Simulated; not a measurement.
# Fe4Si2O8, PBE +U: a self-consistent calculation at fixed positions

Program: an electronic-structure code (development build), plane waves with its own PAW datasets. The cell matches entry 9005824 of the Crystallography Open Database, at 1.048 times its volume per atom.

## Input

Lengths are in Å, energies in eV and positions fractional. Keys for the starting density, mixing and convergence are left out.

```yaml
crystal:
  lattice:
    - [0.0, 4.19727724, 4.19727724]
    - [4.19727724, 0.0, 4.19727724]
    - [4.19727724, 4.19727724, 0.0]
  atoms:
    - { symbol: Fe, position: [0.625, 0.625, 0.625], spin: 4.0 }
    - { symbol: Fe, position: [0.125, 0.625, 0.625], spin: 4.0 }
    - { symbol: Fe, position: [0.625, 0.625, 0.125], spin: 4.0 }
    - { symbol: Fe, position: [0.625, 0.125, 0.625], spin: 4.0 }
    - { symbol: Si, position: [0.0, 0.0, 0.0], spin: 0.0 }
    - { symbol: Si, position: [0.25, 0.25, 0.25], spin: 0.0 }
    - { symbol: O, position: [0.3658, 0.3658, 0.3658], spin: 0.0 }
    - { symbol: O, position: [0.3474, 0.8842, 0.8842], spin: 0.0 }
    - { symbol: O, position: [0.3658, 0.3658, 0.9026], spin: 0.0 }
    - { symbol: O, position: [0.8842, 0.3474, 0.8842], spin: 0.0 }
    - { symbol: O, position: [0.9026, 0.3658, 0.3658], spin: 0.0 }
    - { symbol: O, position: [0.8842, 0.8842, 0.8842], spin: 0.0 }
    - { symbol: O, position: [0.3658, 0.9026, 0.3658], spin: 0.0 }
    - { symbol: O, position: [0.8842, 0.8842, 0.3474], spin: 0.0 }
kpoints:
  mp_grid: { grid: [4, 4, 4], shift: [0.0, 0.0, 0.0] }
magnetization:
  spin_polarized: true
scf:
  occupations: { method: fermi_dirac }
hamiltonian:
  pseudopotentials: { kind: paw }
  xc: pbe
  hubbard:
    projectors: all-electron-ortho-atomic
    sites: [{ species: Fe, l: d, u_eff: 1.03 }]
basis:
  ecutwfc: 420
```

## Result

- Free energy: -23734.9087 eV per cell, -1695.3506 eV per atom (its zero depends on the PAW datasets)
- Energy extrapolated to zero smearing: -23734.8703 eV per cell
- Valence electrons: 120
- k-points at the start of the run: 36 (the crystal's symmetry wasn't imposed)
- Spin: collinear
- Total spin moment of the cell: about 16.0 μB

Electrons near each atom are the smooth valence density's integral over a sphere (radii in Å: Fe 1.40, Si 1.40, O 0.95). The spheres may overlap, only waves up to 11 Å⁻¹ are summed, and the values aren't ionic charges. The spin moments are the program's own, from other spheres that don't overlap.

| Atom | Electrons | Spin moment, μB |
|---|---|---|
| Fe 1 | 15.28 | 3.45 |
| Fe 2 | 15.28 | 3.45 |
| Fe 3 | 15.28 | 3.45 |
| Fe 4 | 15.28 | 3.45 |
| Si 5 | 6.26 | 0.01 |
| Si 6 | 6.26 | 0.01 |
| O 7 | 5.79 | 0.12 |
| O 8 | 5.79 | 0.12 |
| O 9 | 5.79 | 0.12 |
| O 10 | 5.79 | 0.13 |
| O 11 | 5.79 | 0.12 |
| O 12 | 5.79 | 0.12 |
| O 13 | 5.79 | 0.13 |
| O 14 | 5.79 | 0.12 |

Long-wave Fourier components of the smooth valence density, as its integral over the cell times exp(-iG·r), in electrons:

| h k l | d, Å | Re | Im |
|---|---|---|---|
| 0 0 1 | 4.847 | -14.5 | 14.5 |
| 0 1 0 | 4.847 | -14.4 | 14.4 |
| 1 0 0 | 4.847 | -14.5 | 14.5 |
| 1 1 1 | 4.847 | -14.4 | -14.4 |
| 0 1 1 | 4.197 | 0.00 | 0.02 |
| 1 0 1 | 4.197 | 0.00 | -0.04 |
| 1 1 0 | 4.197 | 0.00 | 0.02 |
| 0 1 -1 | 2.968 | 2.27 | 0.00 |
| 1 0 -1 | 2.968 | 2.24 | 0.00 |
| 1 1 2 | 2.968 | 2.25 | 0.00 |
| 1 2 1 | 2.968 | 2.29 | 0.00 |
| 1 -1 0 | 2.968 | 2.27 | 0.00 |
| 2 1 1 | 2.968 | 2.25 | 0.00 |
| 0 1 2 | 2.531 | 15.6 | 15.6 |

This state isn't known to be the ground state.
